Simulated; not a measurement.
# Al3F9, a composed functional: a self-consistent calculation at fixed positions

Program: an electronic-structure code (development build), plane waves with its own PAW datasets. The cell is strained, with displaced atoms. It was generated, and needn't be a real material.

## Input

Lengths are in Å, energies in eV and positions fractional. Keys for the starting density, mixing and convergence are left out.

```yaml
crystal:
  lattice:
    - [5.120377, 0.024529, -0.069325]
    - [-2.538946, 4.34217, 0.015794]
    - [-0.087887, -0.027622, 6.335975]
  atoms:
    - { symbol: Al, position: [0.994996, 0.003655, 0.010365] }
    - { symbol: Al, position: [0.339187, 0.632818, 0.677054] }
    - { symbol: Al, position: [0.691233, 0.33015, 0.351614] }
    - { symbol: F, position: [0.688751, 0.69775, 0.49234] }
    - { symbol: F, position: [0.310168, 0.96853, 0.513838] }
    - { symbol: F, position: [0.012615, 0.32219, 0.515599] }
    - { symbol: F, position: [0.17112, 0.832945, 0.165762] }
    - { symbol: F, position: [0.156317, 0.306617, 0.19116] }
    - { symbol: F, position: [0.690653, 0.867233, 0.168733] }
    - { symbol: F, position: [0.878942, 0.186915, 0.842752] }
    - { symbol: F, position: [0.314202, 0.182843, 0.842775] }
    - { symbol: F, position: [0.840266, 0.695534, 0.837836] }
kpoints:
  mp_grid: { grid: [4, 4, 3], shift: [0.0, 0.0, 0.0] }
magnetization:
  spin_polarized: false
scf:
  occupations: { method: tetrahedron }
  lower_state_search: "off"
hamiltonian:
  pseudopotentials: { kind: paw }
  xc: { exchange: r2scan, correlation: pbe }
basis:
  ecutwfc: 500
```

## Result

- Free energy: -8914.5737 eV per cell, -742.8811 eV per atom (its zero depends on the PAW datasets)
- Valence electrons: 72
- k-points at the start of the run: 26
- Spin: not polarised

Electrons near each atom are the smooth valence density's integral over a sphere (radii in Å: Al 1.40, F 0.96). The spheres may overlap, only waves up to 11 Å⁻¹ are summed, and the values aren't ionic charges.

| Atom | Electrons |
|---|---|
| Al 1 | 6.16 |
| Al 2 | 1.64 |
| Al 3 | 1.41 |
| F 4 | 6.71 |
| F 5 | 6.69 |
| F 6 | 6.77 |
| F 7 | 6.77 |
| F 8 | 6.81 |
| F 9 | 6.81 |
| F 10 | 6.84 |
| F 11 | 6.78 |
| F 12 | 6.81 |

Long-wave Fourier components of the smooth valence density, as the integral over the cell of the density times exp(-iG·r), in electrons:

| h k l | d, Å | Re | Im |
|---|---|---|---|
| 0 0 1 | 6.334 | 0.28 | -0.03 |
| 1 0 0 | 4.431 | 11.9 | -1.52 |
| 1 -1 0 | 4.395 | 10.2 | 2.92 |
| 0 1 0 | 4.354 | 9.73 | -0.02 |
| 1 0 -1 | 3.680 | 10.2 | -0.48 |
| 1 -1 -1 | 3.644 | -2.70 | -2.04 |
| 0 1 -1 | 3.603 | -3.65 | -0.07 |
| 1 0 1 | 3.584 | -2.29 | 1.71 |
| 1 -1 1 | 3.579 | 11.8 | 0.34 |
| 0 1 1 | 3.574 | 11.8 | -3.51 |
| 0 0 2 | 3.167 | 0.15 | 0.29 |
| 1 0 -2 | 2.611 | 4.22 | 0.34 |
| 1 -1 -2 | 2.593 | -9.54 | -5.18 |
| 0 1 -2 | 2.572 | -8.59 | 4.51 |

This state isn't known to be the ground state.
